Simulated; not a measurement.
# Ta2F2Br2, PBE: a self-consistent calculation at fixed positions

Program: an electronic-structure code (development build), plane waves with its own PAW datasets. The cell is a known structure type with other elements put in, at an estimated volume. It was generated, and needn't be a real material.

## Input

Lengths are in Å, energies in eV and positions fractional. Keys for the starting density, mixing and convergence are left out.

```yaml
crystal:
  lattice:
    - [3.897192, 0.0, 0.0]
    - [0.0, 3.897192, 0.0]
    - [0.0, 0.0, 7.076479]
  atoms:
    - { symbol: Ta, position: [0.0, 0.5, 0.195] }
    - { symbol: Ta, position: [0.5, 0.0, 0.805] }
    - { symbol: F, position: [0.0, 0.0, 0.0] }
    - { symbol: F, position: [0.5, 0.5, 0.0] }
    - { symbol: Br, position: [0.0, 0.5, 0.65] }
    - { symbol: Br, position: [0.5, 0.0, 0.35] }
kpoints:
  mp_grid: { grid: [5, 5, 3], shift: [0.0, 0.0, 0.5] }
magnetization:
  spin_polarized: false
scf:
  occupations: { method: fermi_dirac }
  lower_state_search: "off"
hamiltonian:
  pseudopotentials: { kind: paw }
  xc: pbe
basis:
  ecutwfc: 420
```

## Result

- Free energy: -27042.7930 eV per cell, -4507.1322 eV per atom (its zero depends on the PAW datasets)
- Energy extrapolated to zero smearing: -27042.6208 eV per cell
- Valence electrons: 54
- k-points at the start of the run: 12
- Spin: not polarised

Electrons near each atom are the smooth valence density's integral over a sphere (radii in Å: Ta 1.40, F 0.96, Br 1.40). The spheres may overlap, only waves up to 11 Å⁻¹ are summed, and the values aren't ionic charges.

| Atom | Electrons |
|---|---|
| Ta 1 | 10.84 |
| Ta 2 | 10.84 |
| F 3 | 6.69 |
| F 4 | 6.69 |
| Br 5 | 6.07 |
| Br 6 | 6.07 |

Long-wave Fourier components of the smooth valence density, as its integral over the cell times exp(-iG·r), in electrons:

| h k l | d, Å | Re | Im |
|---|---|---|---|
| 0 0 1 | 7.077 | 13.9 | 0.00 |
| 0 0 2 | 3.538 | -2.54 | 0.00 |
| 0 1 1 | 3.414 | 0.00 | 8.42 |
| 0 1 -1 | 3.414 | 0.00 | -8.42 |
| 1 0 1 | 3.414 | 0.00 | -8.42 |
| 1 0 -1 | 3.414 | 0.00 | 8.42 |
| 1 1 0 | 2.756 | -6.28 | 0.00 |
| 1 -1 0 | 2.756 | -6.28 | 0.00 |
| 0 1 2 | 2.620 | 0.00 | 10.9 |
| 0 1 -2 | 2.620 | 0.00 | -10.9 |
| 1 0 2 | 2.620 | 0.00 | -10.9 |
| 1 0 -2 | 2.620 | 0.00 | 10.9 |
| 1 1 1 | 2.568 | 8.51 | 0.00 |
| 1 1 -1 | 2.568 | 8.51 | 0.00 |

This state isn't known to be the ground state.
